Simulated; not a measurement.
# CdZnC2O6, PBEsol: a self-consistent calculation at fixed positions

Program: an electronic-structure code (development build), plane waves with its own PAW datasets. The cell is a known structure type with other elements put in, at an estimated volume. It was generated, and needn't be a real material.

## Input

Lengths are in Å, energies in eV and positions fractional. Keys for the starting density, mixing and convergence are left out.

```yaml
crystal:
  lattice:
    - [2.355284, 4.079469, 0.0]
    - [-2.355284, 4.079469, 0.0]
    - [0.0, -2.719646, 5.141166]
  atoms:
    - { symbol: Cd, position: [0.0, 0.0, 0.0] }
    - { symbol: Zn, position: [0.5, 0.5, 0.5] }
    - { symbol: C, position: [0.2435, 0.2435, 0.7305] }
    - { symbol: C, position: [0.7565, 0.7565, 0.2695] }
    - { symbol: O, position: [0.7618, 0.7662, 0.8367] }
    - { symbol: O, position: [0.3087, 0.7618, 0.8367] }
    - { symbol: O, position: [0.7662, 0.3087, 0.8367] }
    - { symbol: O, position: [0.2382, 0.2338, 0.1633] }
    - { symbol: O, position: [0.6913, 0.2382, 0.1633] }
    - { symbol: O, position: [0.2338, 0.6913, 0.1633] }
kpoints:
  mp_grid: { grid: [5, 5, 4], shift: [0.5, 0.5, 0.5] }
magnetization:
  spin_polarized: false
scf:
  occupations: { method: fermi_dirac, width: 0.0977 }
  lower_state_search: "off"
hamiltonian:
  pseudopotentials: { kind: paw }
  xc: pbesol
basis:
  ecutwfc: 420
```

## Result

- Free energy: -15282.8104 eV per cell, -1528.2810 eV per atom (its zero depends on the PAW datasets)
- Energy extrapolated to zero smearing: -15282.7374 eV per cell
- Valence electrons: 76
- k-points at the start of the run: 50
- Spin: not polarised

Electrons near each atom are the smooth valence density's integral over a sphere (radii in Å: Cd 1.40, Zn 1.40, C 1.06, O 0.95). The spheres may overlap, only waves up to 11 Å⁻¹ are summed, and the values aren't ionic charges.

| Atom | Electrons |
|---|---|
| Cd 1 | 23.31 |
| Zn 2 | 11.33 |
| C 3 | 2.79 |
| C 4 | 2.79 |
| O 5 | 5.70 |
| O 6 | 5.70 |
| O 7 | 5.70 |
| O 8 | 5.70 |
| O 9 | 5.70 |
| O 10 | 5.70 |

Long-wave Fourier components of the smooth valence density, as its integral over the cell times exp(-iG·r), in electrons:

| h k l | d, Å | Re | Im |
|---|---|---|---|
| 0 0 1 | 5.141 | 22.7 | 0.00 |
| 0 1 0 | 3.944 | 4.25 | 0.00 |
| 1 0 0 | 3.944 | 4.25 | 0.00 |
| 1 1 -1 | 3.944 | 4.25 | 0.00 |
| 0 1 -1 | 3.606 | 26.7 | 0.00 |
| 1 0 -1 | 3.606 | 26.7 | 0.00 |
| 1 1 0 | 3.606 | 26.7 | 0.00 |
| 0 1 1 | 2.802 | 15.7 | 0.00 |
| 1 0 1 | 2.802 | 15.7 | 0.00 |
| 1 1 -2 | 2.802 | 15.7 | 0.00 |
| 0 0 2 | 2.571 | 5.39 | 0.00 |
| 0 1 -2 | 2.461 | 12.1 | 0.00 |
| 1 0 -2 | 2.461 | 12.1 | 0.00 |
| 1 1 1 | 2.461 | 12.1 | 0.00 |

This state isn't known to be the ground state.
